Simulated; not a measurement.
# MgB2, a composed functional: a self-consistent calculation at fixed positions

Program: an electronic-structure code (development build), plane waves with its own PAW datasets. The cell is a known structure type with other elements put in, then strained and with its atoms displaced. It was generated, and needn't be a real material.

## Input

Lengths are in Å, energies in eV and positions fractional. Keys for the starting density, mixing and convergence are left out.

```yaml
crystal:
  lattice:
    - [1.435998, 2.470604, 0.005406]
    - [-1.425493, 2.464539, 0.010475]
    - [-0.006282, 0.011364, 3.55265]
  atoms:
    - { symbol: Mg, position: [0.993494, 0.972768, 0.998365] }
    - { symbol: B, position: [0.332872, 0.334469, 0.503068] }
    - { symbol: B, position: [0.662481, 0.693434, 0.49792] }
kpoints:
  mp_grid: { grid: [7, 7, 5], shift: [0.0, 0.0, 0.0] }
magnetization:
  spin_polarized: false
scf:
  occupations: { method: gaussian, width: 0.1275 }
  lower_state_search: "off"
hamiltonian:
  pseudopotentials: { kind: paw }
  xc: { exchange: r2scan, correlation: pbesol }
basis:
  ecutwfc: 500
```

## Result

- Free energy: -2242.9360 eV per cell, -747.6453 eV per atom (its zero depends on the PAW datasets)
- Energy extrapolated to zero smearing: -2242.9337 eV per cell
- Valence electrons: 16
- k-points at the start of the run: 123
- Spin: not polarised

Electrons near each atom are the smooth valence density's integral over a sphere (radii in Å: Mg 1.40, B 1.15). The spheres may overlap, only waves up to 11 Å⁻¹ are summed, and the values aren't ionic charges.

| Atom | Electrons |
|---|---|
| Mg 1 | 9.54 |
| B 2 | 3.69 |
| B 3 | 3.69 |

Long-wave Fourier components of the smooth valence density, as its integral over the cell times exp(-iG·r), in electrons:

| h k l | d, Å | Re | Im |
|---|---|---|---|
| 0 0 1 | 3.553 | 3.90 | 0.09 |
| 1 0 0 | 2.480 | 5.40 | 0.25 |
| 0 1 0 | 2.471 | 5.52 | 1.20 |
| 1 1 0 | 2.467 | 5.12 | 1.47 |
| 0 1 1 | 2.034 | 6.24 | 1.00 |
| 1 0 1 | 2.034 | 6.46 | 0.30 |
| 1 0 -1 | 2.033 | 6.42 | 0.19 |
| 1 1 1 | 2.033 | 6.36 | 1.22 |
| 0 1 -1 | 2.022 | 6.19 | 0.89 |
| 1 1 -1 | 2.021 | 6.38 | 1.11 |
| 0 0 2 | 1.776 | 5.90 | 0.10 |
| 0 1 2 | 1.447 | 4.30 | 0.85 |
| 1 1 2 | 1.446 | 4.21 | 1.03 |
| 1 0 2 | 1.444 | 4.33 | 0.27 |

This state isn't known to be the ground state.
